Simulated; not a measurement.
# Si8Li4Ca4, a composed functional: a self-consistent calculation at fixed positions

Program: an electronic-structure code (development build), plane waves with its own PAW datasets. The cell is a known structure type with other elements put in, at an estimated volume, with no exact symmetry. It was generated, and needn't be a real material.

## Input

Lengths are in Å, energies in eV and positions fractional. Keys for the starting density, mixing and convergence are left out.

```yaml
crystal:
  lattice:
    - [7.82940058, -0.04341925, 0.00223749]
    - [-0.02067602, 3.6935033, -0.00929154]
    - [0.00299685, -0.02613808, 10.53693666]
  atoms:
    - { symbol: Si, position: [0.225757, 0.240614, 0.432781] }
    - { symbol: Si, position: [0.271698, 0.747379, 0.931625] }
    - { symbol: Si, position: [0.728281, 0.242408, 0.063382] }
    - { symbol: Si, position: [0.770254, 0.739518, 0.562426] }
    - { symbol: Li, position: [0.994349, 0.259017, 0.616345] }
    - { symbol: Li, position: [0.512961, 0.744591, 0.110542] }
    - { symbol: Li, position: [0.492814, 0.240344, 0.884779] }
    - { symbol: Li, position: [0.007527, 0.757456, 0.388705] }
    - { symbol: Si, position: [0.662438, 0.243517, 0.669611] }
    - { symbol: Si, position: [0.835055, 0.725033, 0.170662] }
    - { symbol: Si, position: [0.164092, 0.262828, 0.828571] }
    - { symbol: Si, position: [0.333324, 0.748989, 0.326834] }
    - { symbol: Ca, position: [0.133592, 0.247459, 0.133444] }
    - { symbol: Ca, position: [0.366841, 0.744005, 0.643182] }
    - { symbol: Ca, position: [0.624969, 0.25542, 0.362626] }
    - { symbol: Ca, position: [0.859981, 0.748278, 0.864175] }
kpoints:
  mp_grid: { grid: [3, 5, 2], shift: [0.5, 0.0, 0.5] }
magnetization:
  spin_polarized: false
scf:
  occupations: { method: fermi_dirac }
  lower_state_search: "off"
hamiltonian:
  pseudopotentials: { kind: paw }
  xc: { exchange: { rpw86: 0.25, slater: 0.75 }, correlation: pbesol }
basis:
  ecutwfc: 420
```

## Result

- Free energy: -12795.2702 eV per cell, -799.7044 eV per atom (its zero depends on the PAW datasets)
- Energy extrapolated to zero smearing: -12795.1865 eV per cell
- Valence electrons: 84
- k-points at the start of the run: 15
- Spin: not polarised

Electrons near each atom are the smooth valence density's integral over a sphere (radii in Å: Si 1.40, Li 1.40, Ca 1.40). The spheres may overlap, only waves up to 11 Å⁻¹ are summed, and the values aren't ionic charges.

| Atom | Electrons |
|---|---|
| Si 1 | 3.45 |
| Si 2 | 3.49 |
| Si 3 | 3.47 |
| Si 4 | 3.44 |
| Li 5 | 2.90 |
| Li 6 | 2.93 |
| Li 7 | 2.93 |
| Li 8 | 2.93 |
| Si 9 | 3.45 |
| Si 10 | 3.45 |
| Si 11 | 3.48 |
| Si 12 | 3.45 |
| Ca 13 | 8.51 |
| Ca 14 | 8.52 |
| Ca 15 | 8.52 |
| Ca 16 | 8.51 |

Long-wave Fourier components of the smooth valence density, as its integral over the cell times exp(-iG·r), in electrons:

| h k l | d, Å | Re | Im |
|---|---|---|---|
| 0 0 1 | 10.537 | 0.52 | 0.42 |
| 1 0 0 | 7.829 | -0.61 | -0.04 |
| 1 0 1 | 6.286 | 8.31 | 0.06 |
| 1 0 -1 | 6.283 | 8.36 | 0.29 |
| 0 0 2 | 5.268 | -2.05 | 0.23 |
| 1 0 2 | 4.372 | -7.07 | 0.06 |
| 1 0 -2 | 4.370 | 8.54 | 1.07 |
| 2 0 0 | 3.914 | -5.07 | -0.48 |
| 0 1 0 | 3.693 | -0.72 | -0.02 |
| 2 0 1 | 3.670 | -16.7 | -0.62 |
| 2 0 -1 | 3.669 | 14.9 | 0.87 |
| 0 0 3 | 3.512 | 0.71 | -0.99 |
| 0 1 -1 | 3.491 | 10.8 | 0.20 |
| 0 1 1 | 3.480 | -10.3 | 0.00 |

This state isn't known to be the ground state.
